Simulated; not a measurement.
# Pd6Cl12, PBE: a self-consistent calculation at fixed positions

Program: an electronic-structure code (development build), plane waves with its own PAW datasets. The cell is a slab in vacuum. It was generated, and needn't be a real material.

## Input

Lengths are in Å, energies in eV and positions fractional. Keys for the starting density, mixing and convergence are left out.

```yaml
crystal:
  lattice:
    - [5.095412, 0.0, 0.0]
    - [-0.304806, -10.945255, 0.0]
    - [0.0, 0.0, 18.367578]
  atoms:
    - { symbol: Pd, position: [0.7985, 0.01578, 0.07357] }
    - { symbol: Pd, position: [0.290134, 0.020581, 0.200988] }
    - { symbol: Pd, position: [0.851757, 0.037539, 0.332253] }
    - { symbol: Pd, position: [0.287555, 0.503471, 0.065427] }
    - { symbol: Pd, position: [0.887246, 0.517861, 0.202821] }
    - { symbol: Pd, position: [0.415142, 0.536543, 0.32876] }
    - { symbol: Cl, position: [0.076969, 0.135931, 0.020757] }
    - { symbol: Cl, position: [0.678937, 0.133602, 0.154987] }
    - { symbol: Cl, position: [0.20526, 0.159541, 0.286377] }
    - { symbol: Cl, position: [0.918918, 0.631671, 0.108616] }
    - { symbol: Cl, position: [0.518474, 0.670485, 0.249927] }
    - { symbol: Cl, position: [0.056026, 0.678358, 0.37011] }
    - { symbol: Cl, position: [0.612903, 0.352945, 0.023005] }
    - { symbol: Cl, position: [0.189506, 0.383339, 0.142745] }
    - { symbol: Cl, position: [0.735978, 0.389524, 0.283471] }
    - { symbol: Cl, position: [0.4453, 0.880115, 0.106766] }
    - { symbol: Cl, position: [0.003415, 0.884897, 0.252959] }
    - { symbol: Cl, position: [0.589591, 0.893886, 0.371115] }
kpoints:
  mp_grid: { grid: [4, 2, 1], shift: [0.0, 0.0, 0.0] }
magnetization:
  spin_polarized: false
scf:
  occupations: { method: fermi_dirac }
  lower_state_search: "off"
hamiltonian:
  pseudopotentials: { kind: paw }
  xc: pbe
basis:
  ecutwfc: 420
```

## Result

- Free energy: -54791.2651 eV per cell, -3043.9592 eV per atom (its zero depends on the PAW datasets)
- Energy extrapolated to zero smearing: -54791.1693 eV per cell
- Valence electrons: 192
- k-points at the start of the run: 6
- Spin: not polarised

Electrons near each atom are the smooth valence density's integral over a sphere (radii in Å: Pd 1.40, Cl 1.28). The spheres may overlap, only waves up to 11 Å⁻¹ are summed, and the values aren't ionic charges.

| Atom | Electrons |
|---|---|
| Pd 1 | 17.55 |
| Pd 2 | 17.32 |
| Pd 3 | 17.27 |
| Pd 4 | 17.39 |
| Pd 5 | 17.48 |
| Pd 6 | 17.19 |
| Cl 7 | 6.26 |
| Cl 8 | 6.36 |
| Cl 9 | 6.29 |
| Cl 10 | 6.33 |
| Cl 11 | 6.26 |
| Cl 12 | 6.06 |
| Cl 13 | 6.07 |
| Cl 14 | 6.48 |
| Cl 15 | 6.31 |
| Cl 16 | 6.19 |
| Cl 17 | 6.21 |
| Cl 18 | 6.23 |

Long-wave Fourier components of the smooth valence density, as its integral over the cell times exp(-iG·r), in electrons:

| h k l | d, Å | Re | Im |
|---|---|---|---|
| 0 0 1 | 18.368 | 45.4 | -139 |
| 0 1 0 | 10.945 | 2.70 | -1.51 |
| 0 1 1 | 9.402 | 2.07 | -16.9 |
| 0 1 -1 | 9.402 | -5.96 | -12.2 |
| 0 0 2 | 9.184 | -38.2 | -26.4 |
| 0 1 2 | 7.035 | -9.94 | -5.93 |
| 0 1 -2 | 7.035 | 8.29 | -8.54 |
| 0 0 3 | 6.122 | 26.0 | -15.1 |
| 0 2 0 | 5.473 | 80.1 | -22.8 |
| 0 1 3 | 5.343 | 2.34 | -4.93 |
| 0 1 -3 | 5.343 | -4.46 | -0.39 |
| 0 2 1 | 5.245 | 3.60 | -58.9 |
| 0 2 -1 | 5.245 | 41.4 | 60.2 |
| 1 0 0 | 5.093 | 6.34 | 2.87 |

This state isn't known to be the ground state.
